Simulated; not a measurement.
# O4Na4Cu4, LDA: a self-consistent calculation at fixed positions

Program: an electronic-structure code (development build), plane waves with its own PAW datasets. The cell is strained, with displaced atoms. It was generated, and needn't be a real material.

## Input

Lengths are in Å, energies in eV and positions fractional. Keys for the starting density, mixing and convergence are left out.

```yaml
crystal:
  lattice:
    - [-0.073419, -0.044248, 4.557383]
    - [4.31832, -4.540704, 2.250988]
    - [4.399946, 4.54891, -2.390438]
  atoms:
    - { symbol: O, position: [0.711559, 0.184698, 0.17781] }
    - { symbol: O, position: [0.089066, 0.178293, 0.827249] }
    - { symbol: O, position: [0.795723, 0.809252, 0.822196] }
    - { symbol: O, position: [0.454753, 0.77757, 0.169308] }
    - { symbol: Na, position: [0.282413, 0.185746, 0.173005] }
    - { symbol: Na, position: [0.585948, 0.195768, 0.782123] }
    - { symbol: Na, position: [0.237958, 0.848285, 0.857226] }
    - { symbol: Na, position: [0.897777, 0.842706, 0.172667] }
    - { symbol: Cu, position: [0.878814, 0.218082, 0.49589] }
    - { symbol: Cu, position: [0.950012, 0.477953, 0.790549] }
    - { symbol: Cu, position: [0.592174, 0.791093, 0.498634] }
    - { symbol: Cu, position: [0.571848, 0.504054, 0.191132] }
kpoints:
  mp_grid: { grid: [5, 3, 3], shift: [0.5, 0.5, 0.0] }
magnetization:
  spin_polarized: false
scf:
  occupations: { method: fermi_dirac }
  lower_state_search: "off"
hamiltonian:
  pseudopotentials: { kind: paw }
  xc: lda
basis:
  ecutwfc: 420
```

## Result

- Free energy: -34308.7556 eV per cell, -2859.0630 eV per atom (its zero depends on the PAW datasets)
- Energy extrapolated to zero smearing: -34308.7551 eV per cell
- Valence electrons: 136
- k-points at the start of the run: 23
- Spin: not polarised

Electrons near each atom are the smooth valence density's integral over a sphere (radii in Å: O 0.95, Na 1.40, Cu 1.40). The spheres may overlap, only waves up to 11 Å⁻¹ are summed, and the values aren't ionic charges.

| Atom | Electrons |
|---|---|
| O 1 | 5.59 |
| O 2 | 5.60 |
| O 3 | 5.54 |
| O 4 | 5.66 |
| Na 5 | 8.78 |
| Na 6 | 8.49 |
| Na 7 | 8.88 |
| Na 8 | 8.65 |
| Cu 9 | 18.50 |
| Cu 10 | 18.64 |
| Cu 11 | 18.40 |
| Cu 12 | 19.12 |

Long-wave Fourier components of the smooth valence density, as the integral over the cell of the density times exp(-iG·r), in electrons:

| h k l | d, Å | Re | Im |
|---|---|---|---|
| 0 0 1 | 6.280 | 0.41 | 0.04 |
| 0 1 0 | 6.271 | -4.05 | -3.36 |
| 0 1 -1 | 4.522 | -11.6 | 2.15 |
| 0 1 1 | 4.357 | -3.74 | 2.40 |
| 1 1 -1 | 4.099 | 0.21 | 38.5 |
| 1 0 -1 | 4.091 | -1.57 | -48.5 |
| 1 0 0 | 4.038 | -2.68 | 31.6 |
| 1 1 0 | 3.985 | 1.23 | -29.2 |
| 0 0 2 | 3.140 | -20.3 | -3.76 |
| 0 2 0 | 3.136 | -26.0 | 6.02 |
| 1 1 -2 | 3.061 | 0.16 | -5.11 |
| 1 0 -2 | 3.031 | -6.65 | -13.6 |
| 1 2 -1 | 3.014 | -5.72 | 5.27 |
| 1 -1 0 | 3.007 | -0.92 | 10.5 |

This state isn't known to be the ground state.
